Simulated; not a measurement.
# Se4Tl2Fe2, RPBE +U: a self-consistent calculation at fixed positions

Program: an electronic-structure code (development build), plane waves with its own PAW datasets. The cell is strained, with displaced atoms. It was generated, and needn't be a real material.

## Input

Lengths are in Å, energies in eV and positions fractional. Keys for the starting density, mixing and convergence are left out.

```yaml
crystal:
  lattice:
    - [-0.021807, 5.389488, -0.022476]
    - [5.860538, -2.718524, 0.012685]
    - [3.277993, 0.012332, -6.10597]
  atoms:
    - { symbol: Se, position: [0.57557, 0.090401, 0.693238] }
    - { symbol: Se, position: [0.417147, 0.87591, 0.312159] }
    - { symbol: Tl, position: [0.160253, 0.366967, 0.373884] }
    - { symbol: Tl, position: [0.764101, 0.618493, 0.656188] }
    - { symbol: Fe, position: [0.32497, 0.039888, 0.958032], spin: 4, spin_axis: [0.473, 0.00178, -0.88106] }
    - { symbol: Fe, position: [0.709155, 0.967518, 0.003214], spin: -4, spin_axis: [0.473, 0.00178, -0.88106] }
    - { symbol: Se, position: [0.168148, 0.346582, 0.892813] }
    - { symbol: Se, position: [0.789545, 0.662216, 0.056615] }
kpoints:
  mp_grid: { grid: [4, 4, 3], shift: [0.5, 0.0, 0.0] }
magnetization:
  noncollinear: true
  spin_orbit: false
scf:
  occupations: { method: fermi_dirac, width: 0.1157 }
hamiltonian:
  pseudopotentials: { kind: paw }
  xc: rpbe
  hubbard:
    projectors: all-electron-ortho-atomic
    sites: [{ species: Fe, l: d, u_eff: 3.19 }]
basis:
  ecutwfc: 420
```

## Result

- Free energy: -53785.8016 eV per cell, -6723.2252 eV per atom (its zero depends on the PAW datasets)
- Energy extrapolated to zero smearing: -53785.7793 eV per cell
- Valence electrons: 122
- k-points at the start of the run: 48
- Spin: spinor wavefunctions
- Total spin moment of the cell: about (0.0, 0.0, 0.0) μB

Electrons near each atom are the smooth valence density's integral over a sphere (radii in Å: Se 1.40, Tl 1.40, Fe 1.40). The spheres may overlap, only waves up to 11 Å⁻¹ are summed, and the values aren't ionic charges. The spin moments are the program's own, under a smooth weight round each atom that overlaps its neighbours', so an atom can show some of a neighbour's spin and they needn't add up to the total.

| Atom | Electrons | Spin moment (x, y, z), μB |
|---|---|---|
| Se 1 | 15.42 | 0.02, 0.00, -0.04 |
| Se 2 | 15.12 | 0.00, 0.00, 0.00 |
| Tl 3 | 11.20 | 0.00, 0.00, 0.00 |
| Tl 4 | 11.22 | -0.01, 0.00, 0.01 |
| Fe 5 | 15.96 | 1.39, 0.01, -2.58 |
| Fe 6 | 16.28 | -1.35, -0.01, 2.51 |
| Se 7 | 15.10 | 0.01, 0.00, -0.03 |
| Se 8 | 15.25 | -0.06, 0.00, 0.11 |

Eigenvalues of the Hubbard occupation matrices (spin and orbital together):

- Fe 5 3d: 0.13 0.17 0.33 0.50 0.57 0.92 0.97 0.98 0.99 0.99
- Fe 6 3d: 0.18 0.24 0.39 0.46 0.50 0.92 0.95 0.98 0.98 0.99

Long-wave Fourier components of the smooth valence density, as its integral over the cell times exp(-iG·r), in electrons:

| h k l | d, Å | Re | Im |
|---|---|---|---|
| 0 0 1 | 6.107 | 29.1 | 8.90 |
| 0 1 1 | 5.391 | 32.3 | 3.32 |
| 0 1 0 | 5.154 | 19.3 | 1.43 |
| 1 -1 0 | 4.798 | -6.33 | 6.71 |
| 1 0 0 | 4.754 | -17.4 | 3.32 |
| 1 0 1 | 4.244 | -6.69 | 3.30 |
| 1 -1 -1 | 4.235 | 4.21 | -3.82 |
| 1 -1 1 | 3.435 | 20.9 | 0.12 |
| 0 1 2 | 3.434 | 23.0 | 4.76 |
| 1 0 -1 | 3.398 | 11.1 | 6.17 |
| 0 1 -1 | 3.253 | -2.99 | 0.23 |
| 1 -2 -1 | 3.159 | -18.7 | 4.36 |
| 1 1 1 | 3.138 | -33.9 | -4.80 |
| 0 0 2 | 3.053 | 13.1 | 9.98 |

This state isn't known to be the ground state.
